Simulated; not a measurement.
# Ge8Ba2, LDA: a self-consistent calculation at fixed positions

Program: an electronic-structure code (development build), plane waves with its own PAW datasets. The cell is a known structure type with other elements put in, at an estimated volume. It was generated, and needn't be a real material.

## Input

Lengths are in Å, energies in eV and positions fractional. Keys for the starting density, mixing and convergence are left out.

```yaml
crystal:
  lattice:
    - [0.0, 4.727146, 0.0]
    - [5.480698, -2.363573, 0.0]
    - [-1.459744, 2.363573, -8.244175]
  atoms:
    - { symbol: Ge, position: [0.40451, 0.25814, 0.44912] }
    - { symbol: Ge, position: [0.59549, 0.74186, 0.55088] }
    - { symbol: Ge, position: [0.15147, 0.26137, 0.95843] }
    - { symbol: Ge, position: [0.84853, 0.73863, 0.04157] }
    - { symbol: Ge, position: [0.12513, 0.92911, 0.67885] }
    - { symbol: Ge, position: [0.87487, 0.07089, 0.32115] }
    - { symbol: Ge, position: [0.55169, 0.21847, 0.11509] }
    - { symbol: Ge, position: [0.44831, 0.78153, 0.88491] }
    - { symbol: Ba, position: [0.18161, 0.65051, 0.28729] }
    - { symbol: Ba, position: [0.81839, 0.34949, 0.71271] }
kpoints:
  mp_grid: { grid: [4, 4, 3], shift: [0.0, 0.0, 0.0] }
magnetization:
  spin_polarized: false
scf:
  occupations: { method: fermi_dirac }
  lower_state_search: "off"
hamiltonian:
  pseudopotentials: { kind: paw }
  xc: lda
basis:
  ecutwfc: 420
```

## Result

- Free energy: -45286.6961 eV per cell, -4528.6696 eV per atom (its zero depends on the PAW datasets)
- Energy extrapolated to zero smearing: -45286.6209 eV per cell
- Valence electrons: 132
- k-points at the start of the run: 26
- Spin: not polarised

Electrons near each atom are the smooth valence density's integral over a sphere (radii in Å: Ge 1.40, Ba 1.40). The spheres may overlap, only waves up to 11 Å⁻¹ are summed, and the values aren't ionic charges.

| Atom | Electrons |
|---|---|
| Ge 1 | 12.95 |
| Ge 2 | 12.95 |
| Ge 3 | 12.85 |
| Ge 4 | 12.85 |
| Ge 5 | 12.88 |
| Ge 6 | 12.88 |
| Ge 7 | 12.81 |
| Ge 8 | 12.81 |
| Ba 9 | 7.51 |
| Ba 10 | 7.51 |

Long-wave Fourier components of the smooth valence density, as its integral over the cell times exp(-iG·r), in electrons:

| h k l | d, Å | Re | Im |
|---|---|---|---|
| 0 0 1 | 8.244 | 4.89 | 0.00 |
| 0 1 0 | 5.397 | 15.8 | 0.00 |
| 0 1 -1 | 4.926 | 11.4 | 0.00 |
| 1 0 0 | 4.262 | -6.40 | 0.00 |
| 1 -1 1 | 4.262 | -6.40 | 0.00 |
| 0 1 1 | 4.193 | -20.5 | 0.00 |
| 0 0 2 | 4.122 | 16.6 | 0.00 |
| 1 0 1 | 4.118 | 16.6 | 0.00 |
| 1 -1 0 | 4.118 | 16.6 | 0.00 |
| 0 1 -2 | 3.592 | -15.3 | 0.00 |
| 1 0 -1 | 3.523 | -4.71 | 0.00 |
| 1 -1 2 | 3.523 | -4.70 | 0.00 |
| 1 0 2 | 3.291 | -4.04 | 0.00 |
| 1 -1 -1 | 3.291 | -4.04 | 0.00 |

This state isn't known to be the ground state.
